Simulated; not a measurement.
# ZrF, a composed functional: a self-consistent calculation at fixed positions

Program: an electronic-structure code (development build), plane waves with its own PAW datasets. The cell is a known structure type with other elements put in, at an estimated volume. It was generated, and needn't be a real material.

## Input

Lengths are in Å, energies in eV and positions fractional. Keys for the starting density, mixing and convergence are left out.

```yaml
crystal:
  lattice:
    - [0.0, 2.37706, 2.37706]
    - [2.37706, 0.0, 2.37706]
    - [2.37706, 2.37706, 0.0]
  atoms:
    - { symbol: Zr, position: [0.0, 0.0, 0.0] }
    - { symbol: F, position: [0.5, 0.5, 0.5] }
kpoints:
  mp_grid: { grid: [4, 4, 4], shift: [0, 0, 0] }
magnetization:
  spin_polarized: false
scf:
  occupations: { method: cold, width: 0.0177 }
hamiltonian:
  pseudopotentials: { kind: paw }
  xc:
    exchange: hjs_pbesol
    correlation: pbesol
    exx: { coeff: 0.292, omega: 0.162 }
basis:
  ecutwfc: 420
```

## Result

The hybrid ran on the mesh above. Its free energy and density were then corrected to a 7×7×7 mesh, by adding the change that a PBEsol run showed between the two meshes.

- Free energy: -4951.8144 eV per cell, -2475.9072 eV per atom (its zero depends on the PAW datasets)
- Valence electrons: 19
- k-points at the start of the run: 8
- Spin: not polarised

Electrons near each atom are the smooth valence density's integral over a sphere (radii in Å: Zr 1.40, F 0.96). The spheres may overlap, only waves up to 11 Å⁻¹ are summed, and the values aren't ionic charges.

| Atom | Electrons |
|---|---|
| Zr 1 | 10.05 |
| F 2 | 6.81 |

Long-wave Fourier components of the smooth valence density, as its integral over the cell times exp(-iG·r), in electrons:

| h k l | d, Å | Re | Im |
|---|---|---|---|
| 1 1 1 | 2.745 | 0.17 | 0.00 |
| 0 0 1 | 2.745 | 0.17 | 0.00 |
| 0 1 0 | 2.745 | 0.17 | 0.00 |
| 1 0 0 | 2.745 | 0.17 | 0.00 |
| 0 1 1 | 2.377 | 8.83 | 0.00 |
| 1 0 1 | 2.377 | 8.83 | 0.00 |
| 1 1 0 | 2.377 | 8.83 | 0.00 |
| 1 1 2 | 1.681 | 5.35 | 0.00 |
| 1 -1 0 | 1.681 | 5.35 | 0.00 |
| 0 1 -1 | 1.681 | 5.35 | 0.00 |
| 1 0 -1 | 1.681 | 5.35 | 0.00 |
| 1 2 1 | 1.681 | 5.35 | 0.00 |
| 2 1 1 | 1.681 | 5.35 | 0.00 |
| 0 2 1 | 1.433 | -1.33 | 0.00 |

This state isn't known to be the ground state.
